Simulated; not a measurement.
# Cr2F4, PBE +U with spin-orbit coupling: a self-consistent calculation at fixed positions

Program: an electronic-structure code (development build), plane waves with its own PAW datasets. The cell is a known structure type with other elements put in, at an estimated volume. It was generated, and needn't be a real material.

## Input

Lengths are in Å, energies in eV and positions fractional. Keys for the starting density, mixing and convergence are left out.

```yaml
crystal:
  lattice:
    - [4.458514, 0.0, 0.0]
    - [0.0, 4.458514, 0.0]
    - [0.0, 0.0, 2.94341]
  atoms:
    - { symbol: Cr, position: [0.0, 0.0, 0.0], spin: 3, spin_axis: [0.0, 0.0, 1.0] }
    - { symbol: Cr, position: [0.5, 0.5, 0.5], spin: -3, spin_axis: [0.0, 0.0, 1.0] }
    - { symbol: F, position: [0.303, 0.303, 0.0] }
    - { symbol: F, position: [0.197, 0.803, 0.5] }
    - { symbol: F, position: [0.697, 0.697, 0.0] }
    - { symbol: F, position: [0.803, 0.197, 0.5] }
kpoints:
  mp_grid: { grid: [4, 4, 6], shift: [0.0, 0.0, 0.0] }
magnetization:
  noncollinear: true
  spin_orbit: true
scf:
  occupations: { method: fermi_dirac }
hamiltonian:
  pseudopotentials: { kind: paw_fr }
  xc: pbe
  hubbard:
    sites: [{ species: Cr, l: d, u_eff: 5.28 }]
    projectors: all-electron-ortho-atomic
basis:
  ecutwfc: 420
```

## Result

- Free energy: -9984.8049 eV per cell, -1664.1342 eV per atom (its zero depends on the PAW datasets)
- Energy extrapolated to zero smearing: -9984.8049 eV per cell
- Valence electrons: 56
- k-points at the start of the run: 24
- Spin: spinor wavefunctions
- Total spin moment of the cell: about (0.0, 0.0, 0.0) μB

Electrons near each atom are the smooth valence density's integral over a sphere (radii in Å: Cr 1.40, F 0.96). The spheres may overlap, only waves up to 11 Å⁻¹ are summed, and the values aren't ionic charges. The spin moments are the program's own, under a smooth weight round each atom that overlaps its neighbours', so an atom can show some of a neighbour's spin and they needn't add up to the total.

| Atom | Electrons | Spin moment (x, y, z), μB |
|---|---|---|
| Cr 1 | 14.43 | 0.00, 0.00, 3.33 |
| Cr 2 | 14.43 | 0.00, 0.00, -3.33 |
| F 3 | 6.89 | 0.00, 0.00, -0.29 |
| F 4 | 6.89 | 0.00, 0.00, 0.29 |
| F 5 | 6.89 | 0.00, 0.00, -0.29 |
| F 6 | 6.89 | 0.00, 0.00, 0.29 |

Eigenvalues of the Hubbard occupation matrices (spin and orbital together):

- Cr 1 3d: 0.04 0.05 0.06 0.11 0.13 0.16 0.98 0.99 0.99 0.99
- Cr 2 3d: 0.04 0.05 0.06 0.11 0.13 0.16 0.98 0.99 0.99 0.99

Long-wave Fourier components of the smooth valence density, as the integral over the cell of the density times exp(-iG·r), in electrons:

| h k l | d, Å | Re | Im |
|---|---|---|---|
| 1 1 0 | 3.153 | 21.7 | 0.00 |
| 1 -1 0 | 3.153 | 21.7 | 0.00 |
| 0 1 1 | 2.456 | 10.0 | 0.00 |
| 0 1 -1 | 2.456 | 10.0 | 0.00 |
| 1 0 1 | 2.456 | 10.0 | 0.00 |
| 1 0 -1 | 2.456 | 10.0 | 0.00 |
| 0 2 0 | 2.229 | 1.07 | 0.00 |
| 2 0 0 | 2.229 | 1.07 | 0.00 |
| 1 1 1 | 2.151 | -15.4 | 0.00 |
| 1 1 -1 | 2.151 | -15.4 | 0.00 |
| 1 -1 1 | 2.151 | 15.4 | 0.00 |
| 1 -1 -1 | 2.151 | 15.4 | 0.00 |
| 1 2 0 | 1.994 | 9.55 | 0.00 |
| 1 -2 0 | 1.994 | -9.55 | 0.00 |

This state isn't known to be the ground state.
